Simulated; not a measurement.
# I4Ti4O12, PBE +U: a self-consistent calculation at fixed positions

Program: an electronic-structure code (development build), plane waves with its own PAW datasets. The cell is a known structure type with other elements put in, at an estimated volume. It was generated, and needn't be a real material.

## Input

Lengths are in Å, energies in eV and positions fractional. Keys for the starting density, mixing and convergence are left out.

```yaml
crystal:
  lattice:
    - [0.0, 10.31999163, 0.0]
    - [-2.97912728, 1.71999861, 5.33419651]
    - [2.97912728, 1.71999861, 5.33419651]
  atoms:
    - { symbol: I, position: [0.35645, 0.93065, 0.93065], spin: 0.0 }
    - { symbol: I, position: [0.85645, 0.43065, 0.43065], spin: 0.0 }
    - { symbol: I, position: [0.10645, 0.68065, 0.68065], spin: 0.0 }
    - { symbol: I, position: [0.60645, 0.18065, 0.18065], spin: 0.0 }
    - { symbol: Ti, position: [0.0, 0.0, 0.0], spin: 1.0 }
    - { symbol: Ti, position: [0.5, 0.5, 0.5], spin: 1.0 }
    - { symbol: Ti, position: [0.25, 0.25, 0.25], spin: 1.0 }
    - { symbol: Ti, position: [0.75, 0.75, 0.75], spin: 1.0 }
    - { symbol: O, position: [0.14025, 0.22355, 0.96875], spin: 0.0 }
    - { symbol: O, position: [0.64025, 0.72355, 0.46875], spin: 0.0 }
    - { symbol: O, position: [0.3181, 0.7909, 0.4014], spin: 0.0 }
    - { symbol: O, position: [0.8181, 0.2909, 0.9014], spin: 0.0 }
    - { symbol: O, position: [0.4455, 0.274, 0.9183], spin: 0.0 }
    - { symbol: O, position: [0.9455, 0.774, 0.4183], spin: 0.0 }
    - { symbol: O, position: [0.1955, 0.6683, 0.024], spin: 0.0 }
    - { symbol: O, position: [0.6955, 0.1683, 0.524], spin: 0.0 }
    - { symbol: O, position: [0.39025, 0.21875, 0.47355], spin: 0.0 }
    - { symbol: O, position: [0.89025, 0.71875, 0.97355], spin: 0.0 }
    - { symbol: O, position: [0.0681, 0.1514, 0.5409], spin: 0.0 }
    - { symbol: O, position: [0.5681, 0.6514, 0.0409], spin: 0.0 }
kpoints:
  mp_grid: { grid: [2, 4, 4], shift: [0.0, 0.0, 0.0] }
magnetization:
  spin_polarized: true
scf:
  occupations: { method: fermi_dirac }
hamiltonian:
  pseudopotentials: { kind: paw }
  xc: pbe
  hubbard:
    projectors: all-electron-ortho-atomic
    sites: [{ species: Ti, l: d, u_eff: 1.06 }]
basis:
  ecutwfc: 420
```

## Result

- Free energy: -46842.0248 eV per cell, -2342.1012 eV per atom (its zero depends on the PAW datasets)
- Energy extrapolated to zero smearing: -46841.7919 eV per cell
- Valence electrons: 188
- k-points at the start of the run: 20 (the crystal's symmetry wasn't imposed)
- Spin: collinear
- Total spin moment of the cell: about 2.6 μB

Electrons near each atom are the smooth valence density's integral over a sphere (radii in Å: I 1.40, Ti 1.40, O 0.95). The spheres may overlap, only waves up to 11 Å⁻¹ are summed, and the values aren't ionic charges. The spin moments are the program's own, from other spheres that don't overlap.

| Atom | Electrons | Spin moment, μB |
|---|---|---|
| I 1 | 14.77 | -0.02 |
| I 2 | 14.77 | 0.01 |
| I 3 | 14.78 | -0.01 |
| I 4 | 14.77 | -0.01 |
| Ti 5 | 10.45 | 0.63 |
| Ti 6 | 10.45 | 0.63 |
| Ti 7 | 10.45 | 0.63 |
| Ti 8 | 10.45 | 0.63 |
| O 9 | 5.49 | -0.05 |
| O 10 | 5.48 | -0.05 |
| O 11 | 5.48 | -0.07 |
| O 12 | 5.48 | -0.05 |
| O 13 | 5.48 | -0.04 |
| O 14 | 5.48 | -0.07 |
| O 15 | 5.49 | -0.04 |
| O 16 | 5.48 | -0.06 |
| O 17 | 5.48 | -0.05 |
| O 18 | 5.48 | -0.06 |
| O 19 | 5.48 | -0.07 |
| O 20 | 5.49 | -0.05 |

Long-wave Fourier components of the smooth valence density, as its integral over the cell times exp(-iG·r), in electrons:

| h k l | d, Å | Re | Im |
|---|---|---|---|
| 1 1 1 | 5.440 | -0.01 | 0.02 |
| 0 1 0 | 5.202 | 0.02 | 0.00 |
| 1 0 -1 | 4.337 | -2.35 | -27.1 |
| 1 -1 0 | 4.337 | -2.31 | -27.1 |
| 2 1 1 | 4.337 | -2.30 | 27.1 |
| 1 -1 -1 | 4.180 | 0.01 | -0.03 |
| 2 1 0 | 3.872 | 0.01 | 0.03 |
| 2 0 1 | 3.872 | -0.02 | -0.02 |
| 2 0 -1 | 3.331 | 0.00 | 0.03 |
| 2 -1 0 | 3.331 | 0.04 | 0.06 |
| 3 1 1 | 3.274 | -0.05 | -0.04 |
| 3 0 0 | 3.274 | -0.02 | -0.03 |
| 1 1 2 | 3.162 | 46.8 | -34.8 |
| 1 2 1 | 3.162 | 46.9 | -34.8 |

This state isn't known to be the ground state.
